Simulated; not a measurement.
# SrIr, r2SCAN: a self-consistent calculation at fixed positions

Program: an electronic-structure code (development build), plane waves with its own PAW datasets. The cell is a known structure type with other elements put in, at an estimated volume. It was generated, and needn't be a real material.

## Input

Lengths are in Å, energies in eV and positions fractional. Keys for the starting density, mixing and convergence are left out.

```yaml
crystal:
  lattice:
    - [0.0, 2.842069, 2.842069]
    - [2.842069, 0.0, 2.842069]
    - [2.842069, 2.842069, 0.0]
  atoms:
    - { symbol: Sr, position: [0.0, 0.0, 0.0] }
    - { symbol: Ir, position: [0.5, 0.5, 0.5] }
kpoints:
  mp_grid: { grid: [6, 6, 6], shift: [0.0, 0.0, 0.0] }
magnetization:
  spin_polarized: false
scf:
  occupations: { method: fermi_dirac, width: 0.0495 }
  lower_state_search: "off"
hamiltonian:
  pseudopotentials: { kind: paw }
  xc: r2scan
basis:
  ecutwfc: 500
```

## Result

- Free energy: -15501.8355 eV per cell, -7750.9177 eV per atom (its zero depends on the PAW datasets)
- Energy extrapolated to zero smearing: -15501.8199 eV per cell
- Valence electrons: 27
- k-points at the start of the run: 16
- Spin: not polarised

Electrons near each atom are the smooth valence density's integral over a sphere (radii in Å: Sr 1.40, Ir 1.40). The spheres may overlap, only waves up to 11 Å⁻¹ are summed, and the values aren't ionic charges.

| Atom | Electrons |
|---|---|
| Sr 1 | 8.37 |
| Ir 2 | 16.01 |

Long-wave Fourier components of the smooth valence density, as its integral over the cell times exp(-iG·r), in electrons:

| h k l | d, Å | Re | Im |
|---|---|---|---|
| 0 0 1 | 3.282 | -5.76 | 0.00 |
| 0 1 0 | 3.282 | -5.76 | 0.00 |
| 1 0 0 | 3.282 | -5.76 | 0.00 |
| 1 1 1 | 3.282 | -5.76 | 0.00 |
| 0 1 1 | 2.842 | 13.9 | 0.00 |
| 1 0 1 | 2.842 | 13.9 | 0.00 |
| 1 1 0 | 2.842 | 13.9 | 0.00 |
| 0 1 -1 | 2.010 | 8.12 | 0.00 |
| 1 0 -1 | 2.010 | 8.12 | 0.00 |
| 1 1 2 | 2.010 | 8.12 | 0.00 |
| 1 2 1 | 2.010 | 8.12 | 0.00 |
| 1 -1 0 | 2.010 | 8.12 | 0.00 |
| 2 1 1 | 2.010 | 8.12 | 0.00 |
| 1 1 -1 | 1.714 | -2.71 | 0.00 |

This state isn't known to be the ground state.
